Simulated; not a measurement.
# Ge6Nd6Ir4, r2SCAN: a self-consistent calculation at fixed positions

Program: an electronic-structure code (development build), plane waves with its own PAW datasets. The cell is a known structure type with other elements put in, at an estimated volume. It was generated, and needn't be a real material.

## Input

Lengths are in Å, energies in eV and positions fractional. Keys for the starting density, mixing and convergence are left out.

```yaml
crystal:
  lattice:
    - [4.436769, 0.0, 0.0]
    - [2.218385, -5.300717, 0.0]
    - [0.0, 0.0, -14.552396]
  atoms:
    - { symbol: Ge, position: [0.848, 0.304, 0.75] }
    - { symbol: Ge, position: [0.152, 0.696, 0.25] }
    - { symbol: Nd, position: [0.41515, 0.1697, 0.88946] }
    - { symbol: Nd, position: [0.58485, 0.8303, 0.38946] }
    - { symbol: Nd, position: [0.58485, 0.8303, 0.11054] }
    - { symbol: Nd, position: [0.41515, 0.1697, 0.61054] }
    - { symbol: Ir, position: [0.70089, 0.59822, 0.898] }
    - { symbol: Ir, position: [0.29911, 0.40178, 0.398] }
    - { symbol: Ir, position: [0.29911, 0.40178, 0.102] }
    - { symbol: Ir, position: [0.70089, 0.59822, 0.602] }
    - { symbol: Ge, position: [0.122, 0.756, 0.96474] }
    - { symbol: Ge, position: [0.878, 0.244, 0.46474] }
    - { symbol: Ge, position: [0.878, 0.244, 0.03526] }
    - { symbol: Ge, position: [0.122, 0.756, 0.53526] }
    - { symbol: Nd, position: [0.14125, 0.7175, 0.75] }
    - { symbol: Nd, position: [0.85875, 0.2825, 0.25] }
kpoints:
  mp_grid: { grid: [5, 4, 2], shift: [0.0, 0.0, 0.5] }
magnetization:
  spin_polarized: false
scf:
  occupations: { method: fermi_dirac, width: 0.0392 }
  lower_state_search: standard
hamiltonian:
  pseudopotentials: { kind: paw }
  xc: r2scan
basis:
  ecutwfc: 500
```

## Result

- Free energy: -117680.7672 eV per cell, -7355.0480 eV per atom (its zero depends on the PAW datasets)
- Energy extrapolated to zero smearing: -117680.5376 eV per cell
- Valence electrons: 236
- k-points at the start of the run: 11
- Spin: not polarised

Electrons near each atom are the smooth valence density's integral over a sphere (radii in Å: Ge 1.40, Nd 1.40, Ir 1.40). The spheres may overlap, only waves up to 11 Å⁻¹ are summed, and the values aren't ionic charges.

| Atom | Electrons |
|---|---|
| Ge 1 | 13.12 |
| Ge 2 | 13.12 |
| Nd 3 | 11.56 |
| Nd 4 | 11.56 |
| Nd 5 | 11.56 |
| Nd 6 | 11.56 |
| Ir 7 | 16.02 |
| Ir 8 | 16.02 |
| Ir 9 | 16.02 |
| Ir 10 | 16.02 |
| Ge 11 | 13.11 |
| Ge 12 | 13.11 |
| Ge 13 | 13.11 |
| Ge 14 | 13.11 |
| Nd 15 | 11.59 |
| Nd 16 | 11.59 |

Long-wave Fourier components of the smooth valence density, as its integral over the cell times exp(-iG·r), in electrons:

| h k l | d, Å | Re | Im |
|---|---|---|---|
| 0 0 2 | 7.276 | 23.2 | 0.00 |
| 0 1 0 | 5.301 | -36.7 | 0.00 |
| 0 1 1 | 4.981 | -4.24 | 0.00 |
| 0 1 -1 | 4.981 | 4.24 | 0.00 |
| 0 1 2 | 4.284 | 4.22 | 0.00 |
| 0 1 -2 | 4.284 | 4.22 | 0.00 |
| 1 0 0 | 4.093 | 10.4 | 0.00 |
| 1 1 0 | 4.093 | 10.4 | 0.00 |
| 1 0 1 | 3.940 | -15.0 | 0.00 |
| 1 0 -1 | 3.940 | 15.0 | 0.00 |
| 1 1 1 | 3.940 | 15.0 | 0.00 |
| 1 1 -1 | 3.940 | -15.0 | 0.00 |
| 0 0 4 | 3.638 | -5.00 | 0.00 |
| 0 1 3 | 3.579 | -31.9 | 0.00 |

This state isn't known to be the ground state.
